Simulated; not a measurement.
# LiCo2O6Cl, a composed functional +U: a self-consistent calculation at fixed positions

Program: an electronic-structure code (development build), plane waves with its own PAW datasets. The cell is a known structure type with other elements put in, at an estimated volume. It was generated, and needn't be a real material.

## Input

Lengths are in Å, energies in eV and positions fractional. Keys for the starting density, mixing and convergence are left out.

```yaml
crystal:
  lattice:
    - [5.05713611, 0.0, 0.0]
    - [-2.52856806, 4.37961203, 0.0]
    - [0.0, 0.0, 7.09649834]
  atoms:
    - { symbol: Li, position: [0.0, 0.0, 0.0] }
    - { symbol: Co, position: [0.3333, 0.6667, 0.0] }
    - { symbol: Co, position: [0.6667, 0.3333, 0.0] }
    - { symbol: O, position: [0.0, 0.63615, 0.1334] }
    - { symbol: O, position: [0.36385, 0.36385, 0.1334] }
    - { symbol: O, position: [0.63615, 0.0, 0.1334] }
    - { symbol: O, position: [0.36385, 0.0, 0.8666] }
    - { symbol: O, position: [0.63615, 0.63615, 0.8666] }
    - { symbol: O, position: [0.0, 0.36385, 0.8666] }
    - { symbol: Cl, position: [0.0, 0.0, 0.5] }
kpoints:
  mp_grid: { grid: [4, 4, 3], shift: [0.0, 0.0, 0.5] }
magnetization:
  spin_polarized: false
scf:
  occupations: { method: gaussian, width: 0.1576 }
  lower_state_search: "off"
hamiltonian:
  pseudopotentials: { kind: paw }
  xc:
    exchange: { pbe: { weight: 1.0, kappa: 0.691, mu: 0.1883 } }
    correlation: lda
  hubbard:
    projectors: all-electron-ortho-atomic
    sites: [{ species: Co, l: d, u_eff: 2.12 }]
basis:
  ecutwfc: 420
```

## Result

- Free energy: -15001.9708 eV per cell, -1500.1971 eV per atom (its zero depends on the PAW datasets)
- Energy extrapolated to zero smearing: -15001.8739 eV per cell
- Valence electrons: 80
- k-points at the start of the run: 17
- Spin: not polarised

Electrons near each atom are the smooth valence density's integral over a sphere (radii in Å: Li 1.40, Co 1.39, O 0.95, Cl 1.28). The spheres may overlap, only waves up to 11 Å⁻¹ are summed, and the values aren't ionic charges.

| Atom | Electrons |
|---|---|
| Li 1 | 3.46 |
| Co 2 | 18.13 |
| Co 3 | 18.13 |
| O 4 | 5.52 |
| O 5 | 5.52 |
| O 6 | 5.52 |
| O 7 | 5.52 |
| O 8 | 5.52 |
| O 9 | 5.52 |
| Cl 10 | 5.80 |

Eigenvalues of the Hubbard occupation matrices (for one spin):

- Co 2 3d: 0.52 0.52 0.84 0.84 0.86
- Co 3 3d: 0.52 0.52 0.84 0.84 0.86

Long-wave Fourier components of the smooth valence density, as its integral over the cell times exp(-iG·r), in electrons:

| h k l | d, Å | Re | Im |
|---|---|---|---|
| 0 0 1 | 7.096 | 50.7 | 0.00 |
| 0 1 0 | 4.380 | -10.4 | 0.00 |
| 1 0 0 | 4.380 | -10.4 | 0.00 |
| 1 -1 0 | 4.380 | -10.4 | 0.00 |
| 0 1 1 | 3.727 | -17.8 | 0.00 |
| 0 1 -1 | 3.727 | -17.8 | 0.00 |
| 1 0 1 | 3.727 | -17.8 | 0.00 |
| 1 0 -1 | 3.727 | -17.8 | 0.00 |
| 1 -1 1 | 3.727 | -17.9 | 0.00 |
| 1 -1 -1 | 3.727 | -17.9 | 0.00 |
| 0 0 2 | 3.548 | 29.7 | 0.00 |
| 0 1 2 | 2.757 | -6.78 | 0.00 |
| 0 1 -2 | 2.757 | -6.78 | 0.00 |
| 1 0 2 | 2.757 | -6.78 | 0.00 |

This state isn't known to be the ground state.
